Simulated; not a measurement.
# Nd2O3, PBE +U: a self-consistent calculation at fixed positions

Program: an electronic-structure code (development build), plane waves with its own PAW datasets. The cell matches entry 1010281 of the Crystallography Open Database, at 0.974 times its volume per atom.

## Input

Lengths are in Å, energies in eV and positions fractional. Keys for the starting density, mixing and convergence are left out.

```yaml
crystal:
  lattice:
    - [3.80638591, 0.0, 0.0]
    - [-1.90319295, 3.29642932, 0.0]
    - [0.0, 0.0, 5.95739044]
  atoms:
    - { symbol: Nd, position: [0.3333, 0.6667, 0.25], spin: 3.0 }
    - { symbol: Nd, position: [0.6667, 0.3333, 0.75], spin: 3.0 }
    - { symbol: O, position: [0.25, 0.25, 0.0] }
    - { symbol: O, position: [0.75, 0.0, 0.0] }
    - { symbol: O, position: [0.0, 0.75, 0.0] }
kpoints:
  mp_grid: { grid: [6, 6, 3], shift: [0.0, 0.0, 0.0] }
magnetization:
  spin_polarized: true
scf:
  occupations: { method: fermi_dirac }
hamiltonian:
  pseudopotentials: { kind: paw }
  xc: pbe
  hubbard:
    projectors: all-electron-ortho-atomic
    sites: [{ species: Nd, l: f, u: 8.04, j: 0.56 }]
basis:
  ecutwfc: 420
```

## Result

- Free energy: -16356.7600 eV per cell, -3271.3520 eV per atom (its zero depends on the PAW datasets)
- Energy extrapolated to zero smearing: -16356.7152 eV per cell
- Valence electrons: 46
- k-points at the start of the run: 34
- Spin: collinear
- Total spin moment of the cell: about 6.5 μB

Electrons near each atom are the smooth valence density's integral over a sphere (radii in Å: Nd 1.40, O 0.95). The spheres may overlap, only waves up to 11 Å⁻¹ are summed, and the values aren't ionic charges. The spin moments are the program's own, from other spheres that don't overlap.

| Atom | Electrons | Spin moment, μB |
|---|---|---|
| Nd 1 | 12.01 | 2.81 |
| Nd 2 | 12.01 | 2.81 |
| O 3 | 5.85 | -0.07 |
| O 4 | 5.85 | -0.07 |
| O 5 | 5.85 | -0.07 |

Long-wave Fourier components of the smooth valence density, as the integral over the cell of the density times exp(-iG·r), in electrons:

| h k l | d, Å | Re | Im |
|---|---|---|---|
| 0 0 1 | 5.957 | 16.7 | 0.00 |
| 0 1 0 | 3.296 | -2.79 | 0.00 |
| 1 0 0 | 3.296 | -2.79 | 0.00 |
| 1 -1 0 | 3.296 | -2.79 | 0.00 |
| 0 0 2 | 2.979 | 0.40 | 0.00 |
| 0 1 1 | 2.884 | 15.0 | 0.00 |
| 0 1 -1 | 2.884 | -6.75 | 0.00 |
| 1 0 1 | 2.884 | -6.75 | 0.00 |
| 1 0 -1 | 2.884 | 15.0 | 0.00 |
| 1 -1 1 | 2.884 | 15.0 | 0.00 |
| 1 -1 -1 | 2.884 | -6.74 | 0.00 |
| 0 1 2 | 2.210 | 7.18 | 0.00 |
| 0 1 -2 | 2.210 | 7.33 | 0.00 |
| 1 0 2 | 2.210 | 7.33 | 0.00 |

This state isn't known to be the ground state. An open f shell has many self-consistent states, and a run often ends in a higher one.
